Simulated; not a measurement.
# GaNi2Hf, PBE: a self-consistent calculation at fixed positions

Program: an electronic-structure code (development build), plane waves with its own PAW datasets. The cell matches entry 1523077 of the Crystallography Open Database, at 1.030 times its volume per atom.

## Input

Lengths are in Å, energies in eV and positions fractional. Keys for the starting density, mixing and convergence are left out.

```yaml
crystal:
  lattice:
    - [0.0, 3.052747, 3.052747]
    - [3.052747, 0.0, 3.052747]
    - [3.052747, 3.052747, 0.0]
  atoms:
    - { symbol: Ga, position: [0.0, 0.0, 0.0] }
    - { symbol: Ni, position: [0.25, 0.25, 0.25] }
    - { symbol: Ni, position: [0.75, 0.75, 0.75] }
    - { symbol: Hf, position: [0.5, 0.5, 0.5] }
kpoints:
  mp_grid: { grid: [5, 5, 5], shift: [0.0, 0.0, 0.0] }
magnetization:
  spin_polarized: false
scf:
  occupations: { method: fermi_dirac }
  lower_state_search: "off"
hamiltonian:
  pseudopotentials: { kind: paw }
  xc: pbe
basis:
  ecutwfc: 420
```

## Result

- Free energy: -31186.0250 eV per cell, -7796.5062 eV per atom (its zero depends on the PAW datasets)
- Energy extrapolated to zero smearing: -31185.9743 eV per cell
- Valence electrons: 75
- k-points at the start of the run: 10
- Spin: not polarised

Electrons near each atom are the smooth valence density's integral over a sphere (radii in Å: Ga 1.40, Ni 1.38, Hf 1.40). The spheres may overlap, only waves up to 11 Å⁻¹ are summed, and the values aren't ionic charges.

| Atom | Electrons |
|---|---|
| Ga 1 | 12.27 |
| Ni 2 | 17.82 |
| Ni 3 | 17.82 |
| Hf 4 | 24.19 |

Long-wave Fourier components of the smooth valence density, as its integral over the cell times exp(-iG·r), in electrons:

| h k l | d, Å | Re | Im |
|---|---|---|---|
| 0 1 0 | 3.525 | -9.25 | 0.00 |
| 1 0 0 | 3.525 | -9.25 | 0.00 |
| 1 1 1 | 3.525 | -9.25 | 0.00 |
| 0 0 1 | 3.525 | -9.25 | 0.00 |
| 0 1 1 | 3.053 | -0.76 | 0.00 |
| 1 0 1 | 3.053 | -0.76 | 0.00 |
| 1 1 0 | 3.053 | -0.76 | 0.00 |
| 1 2 1 | 2.159 | 42.7 | 0.00 |
| 2 1 1 | 2.159 | 42.7 | 0.00 |
| 0 1 -1 | 2.159 | 42.7 | 0.00 |
| 1 0 -1 | 2.159 | 42.7 | 0.00 |
| 1 1 2 | 2.159 | 42.7 | 0.00 |
| 1 -1 0 | 2.159 | 42.7 | 0.00 |
| 1 2 2 | 1.841 | -4.46 | 0.00 |

This state isn't known to be the ground state.
